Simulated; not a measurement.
# Ge4Cu4La2, a composed functional +U: a self-consistent calculation at fixed positions

Program: an electronic-structure code (development build), plane waves with its own PAW datasets. The cell is a known structure type with other elements put in, at an estimated volume. It was generated, and needn't be a real material.

## Input

Lengths are in Å, energies in eV and positions fractional. Keys for the starting density, mixing and convergence are left out.

```yaml
crystal:
  lattice:
    - [4.216792, 0.0, 0.0]
    - [0.0, 4.216792, 0.0]
    - [0.0, 0.0, 9.927032]
  atoms:
    - { symbol: Ge, position: [0.0, 0.5, 0.8785] }
    - { symbol: Ge, position: [0.5, 0.0, 0.1215] }
    - { symbol: Cu, position: [0.0, 0.5, 0.6303] }
    - { symbol: Cu, position: [0.5, 0.0, 0.3697] }
    - { symbol: La, position: [0.0, 0.5, 0.239] }
    - { symbol: La, position: [0.5, 0.0, 0.761] }
    - { symbol: Ge, position: [0.0, 0.0, 0.5] }
    - { symbol: Ge, position: [0.5, 0.5, 0.5] }
    - { symbol: Cu, position: [0.0, 0.0, 0.0] }
    - { symbol: Cu, position: [0.5, 0.5, 0.0] }
kpoints:
  mp_grid: { grid: [4, 4, 2], shift: [0.5, 0.5, 0.5] }
magnetization:
  spin_polarized: false
scf:
  occupations: { method: fermi_dirac }
  lower_state_search: "off"
hamiltonian:
  pseudopotentials: { kind: paw }
  xc:
    exchange: { pbe: { weight: 1.0, kappa: 1.27, mu: 0.2708 } }
    correlation: pbe
  hubbard:
    projectors: all-electron-ortho-atomic
    sites: [{ species: Cu, l: d, u_eff: 2.08 }]
basis:
  ecutwfc: 420
```

## Result

- Free energy: -56531.3717 eV per cell, -5653.1372 eV per atom (its zero depends on the PAW datasets)
- Energy extrapolated to zero smearing: -56531.2892 eV per cell
- Valence electrons: 154
- k-points at the start of the run: 3
- Spin: not polarised

Electrons near each atom are the smooth valence density's integral over a sphere (radii in Å: Ge 1.40, Cu 1.40, La 1.40). The spheres may overlap, only waves up to 11 Å⁻¹ are summed, and the values aren't ionic charges.

| Atom | Electrons |
|---|---|
| Ge 1 | 13.32 |
| Ge 2 | 13.32 |
| Cu 3 | 18.91 |
| Cu 4 | 18.91 |
| La 5 | 8.23 |
| La 6 | 8.23 |
| Ge 7 | 13.16 |
| Ge 8 | 13.16 |
| Cu 9 | 18.91 |
| Cu 10 | 18.91 |

Eigenvalues of the Hubbard occupation matrices (for one spin):

- Cu 3 3d: 0.96 0.97 0.97 0.97 0.98
- Cu 4 3d: 0.96 0.97 0.97 0.97 0.98
- Cu 9 3d: 0.96 0.97 0.97 0.98 0.99
- Cu 10 3d: 0.96 0.97 0.97 0.98 0.99

Long-wave Fourier components of the smooth valence density, as the integral over the cell of the density times exp(-iG·r), in electrons:

| h k l | d, Å | Re | Im |
|---|---|---|---|
| 0 0 1 | 9.927 | 5.65 | 0.00 |
| 0 0 2 | 4.963 | 42.4 | 0.00 |
| 0 1 1 | 3.881 | 0.00 | -27.2 |
| 0 1 -1 | 3.881 | 0.00 | 27.2 |
| 1 0 1 | 3.881 | 0.00 | 27.2 |
| 1 0 -1 | 3.881 | 0.00 | -27.2 |
| 0 0 3 | 3.309 | 18.1 | 0.00 |
| 0 1 2 | 3.214 | 0.00 | 11.1 |
| 0 1 -2 | 3.214 | 0.00 | -11.1 |
| 1 0 2 | 3.214 | 0.00 | -11.1 |
| 1 0 -2 | 3.214 | 0.00 | 11.1 |
| 1 1 0 | 2.982 | -7.74 | 0.00 |
| 1 -1 0 | 2.982 | -7.74 | 0.00 |
| 1 1 1 | 2.856 | 15.1 | 0.00 |

This state isn't known to be the ground state.
